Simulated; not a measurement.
# F3RbCa3Te2, PBE: a self-consistent calculation at fixed positions

Program: an electronic-structure code (development build), plane waves with its own PAW datasets. The cell is a stack of two films. It was generated, and needn't be a real material.

## Input

Lengths are in Å, energies in eV and positions fractional. Keys for the starting density, mixing and convergence are left out.

```yaml
crystal:
  lattice:
    - [4.435683, 0.03632, -0.079377]
    - [-0.03632, -4.437755, -0.064405]
    - [-0.201492, 0.163485, 11.433558]
  atoms:
    - { symbol: F, position: [0.116547, 0.451593, 0.293895] }
    - { symbol: F, position: [0.172642, 0.930512, 0.099357] }
    - { symbol: F, position: [0.638801, 0.449847, 0.101228] }
    - { symbol: Rb, position: [0.635136, 0.87232, 0.288763] }
    - { symbol: Ca, position: [0.147652, 0.406368, 0.100218] }
    - { symbol: Ca, position: [0.754514, 0.828687, 0.562831] }
    - { symbol: Ca, position: [0.295841, 0.432954, 0.866219] }
    - { symbol: Te, position: [0.249608, 0.340055, 0.567225] }
    - { symbol: Te, position: [0.826935, 0.862477, 0.853884] }
kpoints:
  mp_grid: { grid: [4, 4, 2], shift: [0.5, 0.5, 0.0] }
magnetization:
  spin_polarized: false
scf:
  occupations: { method: fermi_dirac }
  lower_state_search: "off"
hamiltonian:
  pseudopotentials: { kind: paw }
  xc: pbe
basis:
  ecutwfc: 420
```

## Result

- Free energy: -25114.9170 eV per cell, -2790.5463 eV per atom (its zero depends on the PAW datasets)
- Energy extrapolated to zero smearing: -25114.9170 eV per cell
- Valence electrons: 92
- k-points at the start of the run: 16
- Spin: not polarised

Electrons near each atom are the smooth valence density's integral over a sphere (radii in Å: F 0.96, Rb 1.40, Ca 1.40, Te 1.40). The spheres may overlap, only waves up to 11 Å⁻¹ are summed, and the values aren't ionic charges.

| Atom | Electrons |
|---|---|
| F 1 | 6.67 |
| F 2 | 6.72 |
| F 3 | 6.71 |
| Rb 4 | 7.46 |
| Ca 5 | 8.71 |
| Ca 6 | 8.39 |
| Ca 7 | 8.45 |
| Te 8 | 14.20 |
| Te 9 | 14.24 |

Long-wave Fourier components of the smooth valence density, as its integral over the cell times exp(-iG·r), in electrons:

| h k l | d, Å | Re | Im |
|---|---|---|---|
| 0 0 1 | 11.425 | 7.81 | 0.67 |
| 0 0 2 | 5.712 | 4.90 | -8.46 |
| 0 1 0 | 4.436 | -10.0 | 1.48 |
| 1 0 0 | 4.433 | 8.00 | -7.49 |
| 1 0 -1 | 4.184 | 8.88 | 1.10 |
| 0 1 -1 | 4.176 | 2.20 | -1.43 |
| 0 1 1 | 4.095 | -3.93 | 9.88 |
| 1 0 1 | 4.084 | -0.87 | 1.86 |
| 0 0 3 | 3.808 | -19.7 | 15.3 |
| 1 0 -2 | 3.565 | 11.0 | -7.46 |
| 0 1 -2 | 3.554 | 9.03 | -13.7 |
| 0 1 2 | 3.455 | -14.0 | 0.64 |
| 1 0 2 | 3.443 | -12.6 | -4.97 |
| 1 -1 0 | 3.163 | 26.3 | 18.7 |

This state isn't known to be the ground state.
